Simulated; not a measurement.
# Tb4Se3N2, PBE: a self-consistent calculation at fixed positions

Program: an electronic-structure code (development build), plane waves with its own PAW datasets. The cell is strained, with displaced atoms. It was generated, and needn't be a real material.

## Input

Lengths are in Å, energies in eV and positions fractional. Keys for the starting density, mixing and convergence are left out.

```yaml
crystal:
  lattice:
    - [-0.042293, 3.996919, 0.072637]
    - [6.59121, -2.069978, -0.040387]
    - [0.016178, 1.852945, -8.200773]
  atoms:
    - { symbol: Tb, position: [0.110166, 0.859914, 0.647259] }
    - { symbol: Tb, position: [0.861998, 0.12552, 0.357708] }
    - { symbol: Se, position: [0.01503, 0.997873, 0.995487] }
    - { symbol: "N", position: [0.294077, 0.938413, 0.360105] }
    - { symbol: "N", position: [0.69921, 0.070232, 0.651394] }
    - { symbol: Se, position: [0.388114, 0.571186, 0.767779] }
    - { symbol: Se, position: [0.602637, 0.423831, 0.218144] }
    - { symbol: Tb, position: [0.292252, 0.732999, 0.151181] }
    - { symbol: Tb, position: [0.725735, 0.267156, 0.861154] }
kpoints:
  mp_grid: { grid: [5, 3, 3], shift: [0.0, 0.0, 0.0] }
magnetization:
  spin_polarized: false
scf:
  occupations: { method: fermi_dirac }
  lower_state_search: "off"
hamiltonian:
  pseudopotentials: { kind: paw }
  xc: pbe
basis:
  ecutwfc: 420
```

## Result

- Free energy: -56944.2005 eV per cell, -6327.1334 eV per atom (its zero depends on the PAW datasets)
- Energy extrapolated to zero smearing: -56942.6640 eV per cell
- Valence electrons: 134
- k-points at the start of the run: 23
- Spin: not polarised

Electrons near each atom are the smooth valence density's integral over a sphere (radii in Å: Tb 1.40, Se 1.40, N 1.02). The spheres may overlap, only waves up to 11 Å⁻¹ are summed, and the values aren't ionic charges.

| Atom | Electrons |
|---|---|
| Tb 1 | 16.85 |
| Tb 2 | 16.88 |
| Se 3 | 15.13 |
| N 4 | 4.79 |
| N 5 | 4.74 |
| Se 6 | 15.07 |
| Se 7 | 15.07 |
| Tb 8 | 16.89 |
| Tb 9 | 16.93 |

Long-wave Fourier components of the smooth valence density, as its integral over the cell times exp(-iG·r), in electrons:

| h k l | d, Å | Re | Im |
|---|---|---|---|
| 0 0 1 | 8.233 | 13.9 | 0.37 |
| 0 1 0 | 6.569 | 15.9 | 0.56 |
| 0 1 1 | 5.146 | -13.0 | -2.06 |
| 0 1 -1 | 5.123 | -6.77 | -1.20 |
| 0 0 2 | 4.117 | -27.8 | -0.53 |
| 1 -1 0 | 3.774 | -9.29 | -0.08 |
| 1 0 0 | 3.729 | 3.92 | 0.19 |
| 1 -1 1 | 3.715 | 2.88 | -0.76 |
| 1 0 1 | 3.676 | -0.91 | 2.69 |
| 0 1 2 | 3.495 | 63.8 | 1.33 |
| 0 1 -2 | 3.481 | -9.92 | -5.83 |
| 0 2 0 | 3.284 | 3.98 | 0.28 |
| 1 -1 -1 | 3.203 | 1.77 | -2.31 |
| 1 0 -1 | 3.173 | -6.75 | -3.49 |

This state isn't known to be the ground state.
